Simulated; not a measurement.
# FInTe4Ag2, PBE: a self-consistent calculation at fixed positions

Program: an electronic-structure code (development build), plane waves with its own PAW datasets. The cell is a crystal's, with a point defect. It was generated, and needn't be a real material.

## Input

Lengths are in Å, energies in eV and positions fractional. Keys for the starting density, mixing and convergence are left out.

```yaml
crystal:
  lattice:
    - [0.042819, 6.395291, -0.063373]
    - [6.328528, 0.042819, -0.058213]
    - [3.242531, 3.280953, -6.399007]
  atoms:
    - { symbol: F, position: [0.475872, 0.467812, 0.043591] }
    - { symbol: In, position: [0.175831, 0.716707, 0.545931] }
    - { symbol: Te, position: [0.3911, 0.400451, 0.759963] }
    - { symbol: Te, position: [0.579917, 0.128762, 0.273648] }
    - { symbol: Te, position: [0.890855, 0.834715, 0.774017] }
    - { symbol: Te, position: [0.121012, 0.653062, 0.198622] }
    - { symbol: Ag, position: [0.042724, 0.98808, 0.944066] }
    - { symbol: Ag, position: [0.77074, 0.262332, 0.479461] }
kpoints:
  mp_grid: { grid: [3, 3, 3], shift: [0.0, 0.5, 0.0] }
magnetization:
  spin_polarized: false
scf:
  occupations: { method: fermi_dirac, width: 0.103 }
  lower_state_search: "off"
hamiltonian:
  pseudopotentials: { kind: paw }
  xc: pbe
basis:
  ecutwfc: 420
```

## Result

- Free energy: -49503.2411 eV per cell, -6187.9051 eV per atom (its zero depends on the PAW datasets)
- Energy extrapolated to zero smearing: -49503.1193 eV per cell
- Valence electrons: 122
- k-points at the start of the run: 14
- Spin: not polarised

Electrons near each atom are the smooth valence density's integral over a sphere (radii in Å: F 0.96, In 1.40, Te 1.40, Ag 1.40). The spheres may overlap, only waves up to 11 Å⁻¹ are summed, and the values aren't ionic charges.

| Atom | Electrons |
|---|---|
| F 1 | 6.57 |
| In 2 | 11.66 |
| Te 3 | 13.99 |
| Te 4 | 13.90 |
| Te 5 | 14.35 |
| Te 6 | 14.06 |
| Ag 7 | 18.25 |
| Ag 8 | 17.97 |

Long-wave Fourier components of the smooth valence density, as its integral over the cell times exp(-iG·r), in electrons:

| h k l | d, Å | Re | Im |
|---|---|---|---|
| 0 0 1 | 6.337 | 0.07 | 5.82 |
| 1 0 1 | 5.754 | 11.7 | -4.77 |
| 0 1 1 | 5.702 | 0.72 | 13.6 |
| 1 0 0 | 5.664 | 14.6 | -1.25 |
| 0 1 0 | 5.621 | 4.21 | -1.17 |
| 1 1 1 | 4.527 | -2.75 | 7.80 |
| 1 -1 0 | 4.468 | -3.96 | -16.9 |
| 1 1 2 | 3.731 | 40.6 | -34.4 |
| 1 -1 1 | 3.653 | 40.9 | 39.7 |
| 1 -1 -1 | 3.650 | 40.7 | -47.8 |
| 1 1 0 | 3.638 | 40.2 | 44.1 |
| 1 0 2 | 3.557 | 0.47 | 8.81 |
| 0 1 2 | 3.543 | 16.8 | 9.95 |
| 1 0 -1 | 3.493 | 2.94 | -21.9 |

This state isn't known to be the ground state.
